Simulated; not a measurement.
# MnCl2, PBEsol: a self-consistent calculation at fixed positions

Program: an electronic-structure code (development build), plane waves with its own PAW datasets. The cell is a slab in vacuum. It was generated, and needn't be a real material.

## Input

Lengths are in Å, energies in eV and positions fractional. Keys for the starting density, mixing and convergence are left out.

```yaml
crystal:
  lattice:
    - [6.450384, 0.0, 0.0]
    - [2.235469, -5.94321, 0.0]
    - [0.0, 0.0, 17.08891116]
  atoms:
    - { symbol: Mn, position: [0.994659, 0.255329, 0.49739857] }
    - { symbol: Cl, position: [0.743176, 0.033664, 0.50260143] }
    - { symbol: Cl, position: [0.26566, 0.500885, 0.50135413] }
kpoints:
  mp_grid: { grid: [3, 3, 1], shift: [0.5, 0.5, 0.0] }
magnetization:
  spin_polarized: true
scf:
  occupations: { method: fermi_dirac }
hamiltonian:
  pseudopotentials: { kind: paw }
  xc: pbesol
efield:
  axis: 3
  dipole_correction: true
basis:
  ecutwfc: 420
```

## Result

- Free energy: -5989.8506 eV per cell, -1996.6169 eV per atom (its zero depends on the PAW datasets)
- Energy extrapolated to zero smearing: -5989.8488 eV per cell
- Valence electrons: 29
- k-points at the start of the run: 5
- Spin: collinear
- Total spin moment of the cell: about 5.0 μB

Electrons near each atom are the smooth valence density's integral over a sphere (radii in Å: Mn 1.40, Cl 1.28). The spheres may overlap, only waves up to 11 Å⁻¹ are summed, and the values aren't ionic charges. The spin moments are the program's own, from other spheres that don't overlap.

| Atom | Electrons | Spin moment, μB |
|---|---|---|
| Mn 1 | 13.47 | 4.40 |
| Cl 2 | 6.09 | 0.03 |
| Cl 3 | 6.07 | -0.01 |

Long-wave Fourier components of the smooth valence density, as its integral over the cell times exp(-iG·r), in electrons:

| h k l | d, Å | Re | Im |
|---|---|---|---|
| 0 0 1 | 17.089 | -28.5 | -0.06 |
| 0 0 2 | 8.544 | 27.0 | 0.12 |
| 1 0 0 | 6.037 | 12.2 | 0.42 |
| 0 1 0 | 5.943 | -0.61 | -14.2 |
| 0 0 3 | 5.696 | -24.7 | -0.20 |
| 1 0 1 | 5.693 | -12.1 | -0.63 |
| 1 0 -1 | 5.693 | -12.0 | -0.21 |
| 0 1 1 | 5.613 | 0.41 | 14.1 |
| 0 1 -1 | 5.613 | 0.78 | 14.0 |
| 1 1 0 | 5.261 | 1.61 | -0.96 |
| 1 1 1 | 5.029 | -1.90 | 1.15 |
| 1 1 -1 | 5.029 | -1.23 | 1.10 |
| 1 0 2 | 4.931 | 11.8 | 0.83 |
| 1 0 -2 | 4.931 | 11.7 | 0.00 |

This state isn't known to be the ground state.
